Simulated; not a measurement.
# Cd2Cl2O2H2, PBE: a self-consistent calculation at fixed positions

Program: an electronic-structure code (development build), plane waves with its own PAW datasets. The cell matches entry 1010263 of the Crystallography Open Database, at 0.972 times its volume per atom.

## Input

Lengths are in Å, energies in eV and positions fractional. Keys for the starting density, mixing and convergence are left out.

```yaml
crystal:
  lattice:
    - [1.812676, 3.139643, 0.0]
    - [-1.812676, 3.139643, 0.0]
    - [0.0, 0.0, 10.172776]
  atoms:
    - { symbol: Cd, position: [0.3333, 0.3334, 0.0] }
    - { symbol: Cd, position: [0.6666, 0.6667, 0.5] }
    - { symbol: Cl, position: [0.3333, 0.3334, 0.337] }
    - { symbol: Cl, position: [0.6666, 0.6667, 0.837] }
    - { symbol: O, position: [0.0, 0.0, 0.1] }
    - { symbol: O, position: [0.0, 0.0, 0.6] }
    - { symbol: H, position: [0.0, 0.0, 0.0] }
    - { symbol: H, position: [0.0, 0.0, 0.5] }
kpoints:
  mp_grid: { grid: [6, 6, 2], shift: [0.0, 0.0, 0.0] }
magnetization:
  spin_polarized: false
scf:
  occupations: { method: fermi_dirac }
  lower_state_search: "off"
hamiltonian:
  pseudopotentials: { kind: paw }
  xc: pbe
basis:
  ecutwfc: 420
```

## Result

- Free energy: -19835.2778 eV per cell, -2479.4097 eV per atom (its zero depends on the PAW datasets)
- Energy extrapolated to zero smearing: -19835.2778 eV per cell
- Valence electrons: 68
- k-points at the start of the run: 26
- Spin: not polarised

Electrons near each atom are the smooth valence density's integral over a sphere (radii in Å: Cd 1.40, Cl 1.28, O 0.95, H 0.66). The spheres may overlap, only waves up to 11 Å⁻¹ are summed, and the values aren't ionic charges.

| Atom | Electrons |
|---|---|
| Cd 1 | 18.71 |
| Cd 2 | 18.71 |
| Cl 3 | 6.21 |
| Cl 4 | 6.21 |
| O 5 | 5.72 |
| O 6 | 5.72 |
| H 7 | 1.01 |
| H 8 | 1.01 |

Long-wave Fourier components of the smooth valence density, as its integral over the cell times exp(-iG·r), in electrons:

| h k l | d, Å | Re | Im |
|---|---|---|---|
| 0 0 2 | 5.086 | 33.8 | -0.63 |
| 1 0 0 | 3.140 | -7.25 | -0.01 |
| 0 1 0 | 3.140 | -7.25 | 0.01 |
| 1 1 0 | 3.140 | -7.24 | 0.00 |
| 0 1 1 | 3.000 | -5.14 | -20.1 |
| 0 1 -1 | 3.000 | 5.13 | -20.1 |
| 1 0 1 | 3.000 | -5.13 | -20.1 |
| 1 0 -1 | 3.000 | 5.14 | -20.1 |
| 1 1 1 | 3.000 | 5.14 | 20.1 |
| 1 1 -1 | 3.000 | -5.14 | 20.1 |
| 0 1 2 | 2.672 | -7.55 | -10.5 |
| 0 1 -2 | 2.672 | -7.54 | 10.5 |
| 1 0 2 | 2.672 | -7.54 | -10.5 |
| 1 0 -2 | 2.672 | -7.55 | 10.5 |

This state isn't known to be the ground state.
